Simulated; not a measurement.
# Ga10Mn4, PBE: a self-consistent calculation at fixed positions

Program: an electronic-structure code (development build), plane waves with its own PAW datasets. The cell is strained, with displaced atoms. It was generated, and needn't be a real material.

## Input

Lengths are in Å, energies in eV and positions fractional. Keys for the starting density, mixing and convergence are left out.

```yaml
crystal:
  lattice:
    - [8.768081, -0.071653, -0.026566]
    - [-0.071653, 8.825762, 0.059166]
    - [-0.008125, 0.018095, 2.674702]
  atoms:
    - { symbol: Ga, position: [0.488644, 0.005744, 0.012203] }
    - { symbol: Ga, position: [0.015531, 0.510603, 0.001334] }
    - { symbol: Ga, position: [0.23794, 0.016135, 0.078899] }
    - { symbol: Ga, position: [0.913578, 0.231524, 0.951739] }
    - { symbol: Ga, position: [0.78139, 0.960118, 0.995572] }
    - { symbol: Ga, position: [0.044299, 0.761582, 0.926857] }
    - { symbol: Ga, position: [0.710168, 0.470863, 0.026373] }
    - { symbol: Ga, position: [0.421259, 0.302693, 0.888103] }
    - { symbol: Ga, position: [0.339734, 0.572993, 0.930603] }
    - { symbol: Ga, position: [0.57039, 0.703634, 0.995375] }
    - { symbol: Mn, position: [0.65565, 0.207113, 0.430894] }
    - { symbol: Mn, position: [0.837889, 0.661676, 0.539147] }
    - { symbol: Mn, position: [0.312484, 0.85027, 0.581052] }
    - { symbol: Mn, position: [0.151875, 0.318655, 0.435548] }
kpoints:
  mp_grid: { grid: [2, 2, 7], shift: [0.5, 0.5, 0.0] }
magnetization:
  spin_polarized: false
scf:
  occupations: { method: fermi_dirac }
  lower_state_search: "off"
hamiltonian:
  pseudopotentials: { kind: paw }
  xc: pbe
basis:
  ecutwfc: 420
```

## Result

- Free energy: -53421.1095 eV per cell, -3815.7935 eV per atom (its zero depends on the PAW datasets)
- Energy extrapolated to zero smearing: -53420.8623 eV per cell
- Valence electrons: 190
- k-points at the start of the run: 14
- Spin: not polarised

Electrons near each atom are the smooth valence density's integral over a sphere (radii in Å: Ga 1.40, Mn 1.40). The spheres may overlap, only waves up to 11 Å⁻¹ are summed, and the values aren't ionic charges.

| Atom | Electrons |
|---|---|
| Ga 1 | 12.60 |
| Ga 2 | 12.65 |
| Ga 3 | 12.87 |
| Ga 4 | 12.25 |
| Ga 5 | 12.03 |
| Ga 6 | 12.45 |
| Ga 7 | 12.39 |
| Ga 8 | 12.23 |
| Ga 9 | 12.21 |
| Ga 10 | 12.28 |
| Mn 11 | 14.69 |
| Mn 12 | 15.04 |
| Mn 13 | 15.34 |
| Mn 14 | 14.59 |

Long-wave Fourier components of the smooth valence density, as its integral over the cell times exp(-iG·r), in electrons:

| h k l | d, Å | Re | Im |
|---|---|---|---|
| 0 1 0 | 8.824 | -5.46 | 2.54 |
| 1 0 0 | 8.767 | -3.59 | 0.79 |
| 1 -1 0 | 6.271 | -18.4 | -9.95 |
| 1 1 0 | 6.170 | -12.8 | -5.20 |
| 0 2 0 | 4.412 | -8.90 | -0.30 |
| 2 0 0 | 4.383 | -9.86 | 7.65 |
| 1 -2 0 | 3.967 | -28.8 | -5.75 |
| 2 -1 0 | 3.951 | 2.07 | 3.58 |
| 1 2 0 | 3.916 | 14.9 | -3.21 |
| 2 1 0 | 3.901 | -23.3 | 3.52 |
| 2 -2 0 | 3.135 | -23.1 | 15.0 |
| 2 2 0 | 3.085 | -15.1 | 0.05 |
| 0 3 0 | 2.941 | 18.3 | 21.6 |
| 3 0 0 | 2.922 | 9.87 | -4.59 |

This state isn't known to be the ground state.
